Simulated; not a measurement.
# S8Cu4Zr2Ge2, PBE: a self-consistent calculation at fixed positions

Program: an electronic-structure code (development build), plane waves with its own PAW datasets. The cell is a known structure type with other elements put in, then strained and with its atoms displaced. It was generated, and needn't be a real material.

## Input

Lengths are in Å, energies in eV and positions fractional. Keys for the starting density, mixing and convergence are left out.

```yaml
crystal:
  lattice:
    - [7.361765, -0.100029, 0.24691]
    - [-0.085243, 6.421902, 0.250899]
    - [0.202195, 0.2411, 6.105773]
  atoms:
    - { symbol: S, position: [0.225742, 0.359429, 0.356146] }
    - { symbol: S, position: [0.277582, 0.658746, 0.853121] }
    - { symbol: S, position: [0.773566, 0.339608, 0.350757] }
    - { symbol: S, position: [0.728526, 0.653804, 0.86058] }
    - { symbol: S, position: [0.00348, 0.202398, 0.824779] }
    - { symbol: S, position: [0.496187, 0.802445, 0.326945] }
    - { symbol: Cu, position: [0.252018, 0.320927, 0.988946] }
    - { symbol: Cu, position: [0.246957, 0.677047, 0.494378] }
    - { symbol: Cu, position: [0.746407, 0.324753, 0.998411] }
    - { symbol: Cu, position: [0.743656, 0.667171, 0.506677] }
    - { symbol: S, position: [0.999241, 0.852973, 0.387045] }
    - { symbol: S, position: [0.497166, 0.156649, 0.897491] }
    - { symbol: Zr, position: [0.993913, 0.847167, 0.999355] }
    - { symbol: Zr, position: [0.500312, 0.146438, 0.495949] }
    - { symbol: Ge, position: [0.994761, 0.179822, 0.475816] }
    - { symbol: Ge, position: [0.499901, 0.827777, 0.988296] }
kpoints:
  mp_grid: { grid: [3, 3, 3], shift: [0.5, 0.5, 0.0] }
magnetization:
  spin_polarized: false
scf:
  occupations: { method: fermi_dirac }
  lower_state_search: "off"
hamiltonian:
  pseudopotentials: { kind: paw }
  xc: pbe
basis:
  ecutwfc: 420
```

## Result

- Free energy: -50679.1438 eV per cell, -3167.4465 eV per atom (its zero depends on the PAW datasets)
- Energy extrapolated to zero smearing: -50678.9990 eV per cell
- Valence electrons: 176
- k-points at the start of the run: 14
- Spin: not polarised

Electrons near each atom are the smooth valence density's integral over a sphere (radii in Å: S 1.32, Cu 1.40, Zr 1.40, Ge 1.40). The spheres may overlap, only waves up to 11 Å⁻¹ are summed, and the values aren't ionic charges.

| Atom | Electrons |
|---|---|
| S 1 | 5.67 |
| S 2 | 5.63 |
| S 3 | 5.74 |
| S 4 | 5.70 |
| S 5 | 5.66 |
| S 6 | 5.80 |
| Cu 7 | 18.96 |
| Cu 8 | 19.04 |
| Cu 9 | 19.00 |
| Cu 10 | 18.88 |
| S 11 | 5.68 |
| S 12 | 5.73 |
| Zr 13 | 10.22 |
| Zr 14 | 10.17 |
| Ge 15 | 13.87 |
| Ge 16 | 13.85 |

Long-wave Fourier components of the smooth valence density, as its integral over the cell times exp(-iG·r), in electrons:

| h k l | d, Å | Re | Im |
|---|---|---|---|
| 1 0 0 | 7.347 | -1.05 | 0.53 |
| 0 1 0 | 6.405 | -11.9 | -0.56 |
| 0 0 1 | 6.081 | 0.40 | -0.02 |
| 1 -1 0 | 4.903 | -0.96 | 9.28 |
| 1 0 1 | 4.850 | -10.4 | -2.04 |
| 1 1 0 | 4.756 | 0.47 | -10.6 |
| 0 1 1 | 4.597 | 0.20 | -27.1 |
| 1 0 -1 | 4.535 | -10.4 | 2.33 |
| 0 1 -1 | 4.244 | 2.06 | -24.7 |
| 1 1 1 | 3.950 | -3.52 | -1.59 |
| 1 -1 -1 | 3.846 | -1.62 | -2.97 |
| 1 -1 1 | 3.788 | 0.20 | 0.43 |
| 2 0 0 | 3.674 | -26.5 | -0.57 |
| 1 1 -1 | 3.571 | -3.65 | 4.19 |

This state isn't known to be the ground state.
